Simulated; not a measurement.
# Os2Pd6, r2SCAN: a self-consistent calculation at fixed positions

Program: an electronic-structure code (development build), plane waves with its own PAW datasets. The cell is a known structure type with other elements put in, at an estimated volume. It was generated, and needn't be a real material.

## Input

Lengths are in Å, energies in eV and positions fractional. Keys for the starting density, mixing and convergence are left out.

```yaml
crystal:
  lattice:
    - [4.87175, 0.0, 0.0]
    - [0.0, 4.87175, 0.0]
    - [0.0, 0.0, 4.87175]
  atoms:
    - { symbol: Os, position: [0.0, 0.0, 0.0] }
    - { symbol: Os, position: [0.5, 0.5, 0.5] }
    - { symbol: Pd, position: [0.25, 0.0, 0.5] }
    - { symbol: Pd, position: [0.5, 0.75, 0.0] }
    - { symbol: Pd, position: [0.75, 0.0, 0.5] }
    - { symbol: Pd, position: [0.5, 0.25, 0.0] }
    - { symbol: Pd, position: [0.0, 0.5, 0.75] }
    - { symbol: Pd, position: [0.0, 0.5, 0.25] }
kpoints:
  mp_grid: { grid: [4, 4, 4], shift: [0.5, 0.5, 0.5] }
magnetization:
  spin_polarized: false
scf:
  occupations: { method: fermi_dirac, width: 0.0136 }
  lower_state_search: "off"
hamiltonian:
  pseudopotentials: { kind: paw }
  xc: r2scan
basis:
  ecutwfc: 500
```

## Result

- Free energy: -64705.9082 eV per cell, -8088.2385 eV per atom (its zero depends on the PAW datasets)
- Energy extrapolated to zero smearing: -64705.9061 eV per cell
- Valence electrons: 140
- k-points at the start of the run: 4
- Spin: not polarised

Electrons near each atom are the smooth valence density's integral over a sphere (radii in Å: Os 1.40, Pd 1.40). The spheres may overlap, only waves up to 11 Å⁻¹ are summed, and the values aren't ionic charges.

| Atom | Electrons |
|---|---|
| Os 1 | 14.75 |
| Os 2 | 14.75 |
| Pd 3 | 17.61 |
| Pd 4 | 17.61 |
| Pd 5 | 17.61 |
| Pd 6 | 17.61 |
| Pd 7 | 17.61 |
| Pd 8 | 17.61 |

Long-wave Fourier components of the smooth valence density, as its integral over the cell times exp(-iG·r), in electrons:

| h k l | d, Å | Re | Im |
|---|---|---|---|
| 0 1 1 | 3.445 | -5.13 | 0.00 |
| 0 1 -1 | 3.445 | -5.13 | 0.00 |
| 1 0 1 | 3.445 | -5.13 | 0.00 |
| 1 0 -1 | 3.445 | -5.13 | 0.00 |
| 1 1 0 | 3.445 | -5.13 | 0.00 |
| 1 -1 0 | 3.445 | -5.13 | 0.00 |
| 0 0 2 | 2.436 | 33.0 | 0.00 |
| 0 2 0 | 2.436 | 33.0 | 0.00 |
| 2 0 0 | 2.436 | 33.0 | 0.00 |
| 0 1 2 | 2.179 | 33.4 | 0.00 |
| 0 1 -2 | 2.179 | 33.4 | 0.00 |
| 0 2 1 | 2.179 | -33.4 | 0.00 |
| 0 2 -1 | 2.179 | -33.4 | 0.00 |
| 1 0 2 | 2.179 | -33.4 | 0.00 |

This state isn't known to be the ground state.
